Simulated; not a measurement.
# ZnAu, r2SCAN: a self-consistent calculation at fixed positions

Program: an electronic-structure code (development build), plane waves with its own PAW datasets. The cell is a known structure type with other elements put in, then strained and with its atoms displaced. It was generated, and needn't be a real material.

## Input

Lengths are in Å, energies in eV and positions fractional. Keys for the starting density, mixing and convergence are left out.

```yaml
crystal:
  lattice:
    - [0.023037, 2.707972, 2.637908]
    - [2.670797, 0.001156, 2.659789]
    - [2.579682, 2.638737, 0.092271]
  atoms:
    - { symbol: Zn, position: [0.968151, 0.031339, 0.085061] }
    - { symbol: Au, position: [0.549204, 0.485518, 0.514916] }
kpoints:
  mp_grid: { grid: [6, 6, 6], shift: [0.5, 0.0, 0.0] }
magnetization:
  spin_polarized: false
scf:
  occupations: { method: fermi_dirac }
  lower_state_search: "off"
hamiltonian:
  pseudopotentials: { kind: paw }
  xc: r2scan
basis:
  ecutwfc: 500
```

## Result

- Free energy: -16489.0528 eV per cell, -8244.5264 eV per atom (its zero depends on the PAW datasets)
- Energy extrapolated to zero smearing: -16489.0409 eV per cell
- Valence electrons: 31
- k-points at the start of the run: 108
- Spin: not polarised

Electrons near each atom are the smooth valence density's integral over a sphere (radii in Å: Zn 1.40, Au 1.40). The spheres may overlap, only waves up to 11 Å⁻¹ are summed, and the values aren't ionic charges.

| Atom | Electrons |
|---|---|
| Zn 1 | 11.47 |
| Au 2 | 17.97 |

Long-wave Fourier components of the smooth valence density, as its integral over the cell times exp(-iG·r), in electrons:

| h k l | d, Å | Re | Im |
|---|---|---|---|
| 1 1 1 | 3.081 | -4.08 | -0.66 |
| 0 1 0 | 3.079 | -3.58 | -2.79 |
| 1 0 0 | 3.042 | -2.99 | 5.35 |
| 0 0 1 | 2.938 | -4.30 | -3.21 |
| 1 0 1 | 2.671 | 17.0 | -6.68 |
| 0 1 1 | 2.611 | 15.9 | -5.18 |
| 1 1 0 | 2.600 | 17.6 | -2.17 |
| 1 -1 0 | 1.893 | 11.5 | -0.12 |
| 2 1 1 | 1.889 | 11.0 | -5.70 |
| 1 2 1 | 1.885 | 10.7 | -5.44 |
| 1 1 2 | 1.843 | 8.48 | -7.64 |
| 0 1 -1 | 1.838 | 11.6 | 3.09 |
| 1 0 -1 | 1.803 | 10.0 | 2.68 |
| 2 0 1 | 1.621 | 1.79 | 2.32 |

This state isn't known to be the ground state.
